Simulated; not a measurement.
# Sc4Ge8, r2SCAN with spin-orbit coupling: a self-consistent calculation at fixed positions

Program: an electronic-structure code (development build), plane waves with its own PAW datasets. The cell is a known structure type with other elements put in, at an estimated volume. It was generated, and needn't be a real material.

## Input

Lengths are in Å, energies in eV and positions fractional. Keys for the starting density, mixing and convergence are left out.

```yaml
crystal:
  lattice:
    - [0.0, 3.889692, 0.0]
    - [3.889692, 0.0, 0.0]
    - [1.944846, 1.944846, -14.260825]
  atoms:
    - { symbol: Sc, position: [0.4516, 0.2016, 0.5968] }
    - { symbol: Sc, position: [0.2016, 0.4516, 0.0968] }
    - { symbol: Sc, position: [0.5484, 0.7984, 0.4032] }
    - { symbol: Sc, position: [0.7984, 0.5484, 0.9032] }
    - { symbol: Ge, position: [0.2832, 0.0332, 0.9336] }
    - { symbol: Ge, position: [0.0332, 0.2832, 0.4336] }
    - { symbol: Ge, position: [0.7168, 0.9668, 0.0664] }
    - { symbol: Ge, position: [0.9668, 0.7168, 0.5664] }
    - { symbol: Ge, position: [0.625, 0.375, 0.25] }
    - { symbol: Ge, position: [0.375, 0.625, 0.75] }
    - { symbol: Ge, position: [0.875, 0.125, 0.75] }
    - { symbol: Ge, position: [0.125, 0.875, 0.25] }
kpoints:
  mp_grid: { grid: [5, 5, 2], shift: [0.5, 0.5, 0.0] }
magnetization:
  noncollinear: true
  spin_orbit: true
scf:
  occupations: { method: fermi_dirac }
hamiltonian:
  pseudopotentials: { kind: paw_fr }
  xc: r2scan
basis:
  ecutwfc: 500
```

## Result

- Free energy: -42967.7486 eV per cell, -3580.6457 eV per atom (its zero depends on the PAW datasets)
- Energy extrapolated to zero smearing: -42967.6878 eV per cell
- Valence electrons: 156
- k-points at the start of the run: 18
- Spin: spinor wavefunctions, with every site's spin moment under 0.01 μB

Electrons near each atom are the smooth valence density's integral over a sphere (radii in Å: Sc 1.40, Ge 1.40). The spheres may overlap, only waves up to 11 Å⁻¹ are summed, and the values aren't ionic charges.

| Atom | Electrons |
|---|---|
| Sc 1 | 9.61 |
| Sc 2 | 9.61 |
| Sc 3 | 9.61 |
| Sc 4 | 9.61 |
| Ge 5 | 13.04 |
| Ge 6 | 13.04 |
| Ge 7 | 13.04 |
| Ge 8 | 13.04 |
| Ge 9 | 12.92 |
| Ge 10 | 12.92 |
| Ge 11 | 12.90 |
| Ge 12 | 12.90 |

Long-wave Fourier components of the smooth valence density, as the integral over the cell of the density times exp(-iG·r), in electrons:

| h k l | d, Å | Re | Im |
|---|---|---|---|
| 0 0 2 | 7.130 | -3.40 | 0.00 |
| 0 1 0 | 3.854 | 6.92 | 0.00 |
| 0 1 1 | 3.854 | 6.92 | 0.00 |
| 1 0 0 | 3.854 | 6.92 | 0.00 |
| 1 0 1 | 3.854 | -6.92 | 0.00 |
| 0 1 2 | 3.600 | 9.37 | 0.00 |
| 0 1 -1 | 3.600 | 9.37 | 0.00 |
| 1 0 2 | 3.600 | 9.37 | 0.00 |
| 1 0 -1 | 3.600 | -9.37 | 0.00 |
| 0 0 4 | 3.565 | 16.1 | 0.00 |
| 0 1 3 | 3.214 | 5.36 | 0.00 |
| 0 1 -2 | 3.214 | 5.36 | 0.00 |
| 1 0 3 | 3.214 | -5.36 | 0.00 |
| 1 0 -2 | 3.214 | 5.36 | 0.00 |

This state isn't known to be the ground state.
